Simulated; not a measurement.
# AgI, PBE: a self-consistent calculation at fixed positions

Program: an electronic-structure code (development build), plane waves with its own PAW datasets. The cell is a known structure type with other elements put in, then strained and with its atoms displaced. It was generated, and needn't be a real material.

## Input

Lengths are in Å, energies in eV and positions fractional. Keys for the starting density, mixing and convergence are left out.

```yaml
crystal:
  lattice:
    - [-0.095821, 3.272242, 3.170011]
    - [3.148144, -0.097109, 3.171299]
    - [3.08447, 3.209856, -0.033436]
  atoms:
    - { symbol: Ag, position: [0.985868, 0.052164, 0.957825] }
    - { symbol: I, position: [0.272985, 0.243647, 0.227087] }
kpoints:
  mp_grid: { grid: [5, 5, 5], shift: [0.0, 0.0, 0.5] }
magnetization:
  spin_polarized: false
scf:
  occupations: { method: fermi_dirac }
  lower_state_search: "off"
hamiltonian:
  pseudopotentials: { kind: paw }
  xc: pbe
basis:
  ecutwfc: 420
```

## Result

- Free energy: -15103.8698 eV per cell, -7551.9349 eV per atom (its zero depends on the PAW datasets)
- Energy extrapolated to zero smearing: -15103.8698 eV per cell
- Valence electrons: 36
- k-points at the start of the run: 63
- Spin: not polarised

Electrons near each atom are the smooth valence density's integral over a sphere (radii in Å: Ag 1.40, I 1.40). The spheres may overlap, only waves up to 11 Å⁻¹ are summed, and the values aren't ionic charges.

| Atom | Electrons |
|---|---|
| Ag 1 | 18.07 |
| I 2 | 15.16 |

Long-wave Fourier components of the smooth valence density, as its integral over the cell times exp(-iG·r), in electrons:

| h k l | d, Å | Re | Im |
|---|---|---|---|
| 0 1 0 | 3.769 | 14.2 | -16.6 |
| 1 0 0 | 3.769 | 12.7 | -10.6 |
| 0 0 1 | 3.673 | 15.5 | -7.89 |
| 1 1 1 | 3.622 | 13.7 | 12.0 |
| 1 0 1 | 3.286 | 1.72 | 4.67 |
| 1 1 0 | 3.187 | 2.24 | -2.02 |
| 0 1 1 | 3.161 | 2.71 | -2.76 |
| 1 -1 0 | 2.337 | 17.0 | 2.70 |
| 0 1 -1 | 2.301 | 15.9 | -6.40 |
| 2 1 1 | 2.275 | 17.4 | 0.34 |
| 1 0 -1 | 2.256 | 16.8 | -3.86 |
| 1 2 1 | 2.233 | 16.6 | -2.30 |
| 1 1 2 | 2.224 | 16.5 | 4.11 |
| 1 -1 1 | 2.001 | 6.25 | -1.14 |

This state isn't known to be the ground state.
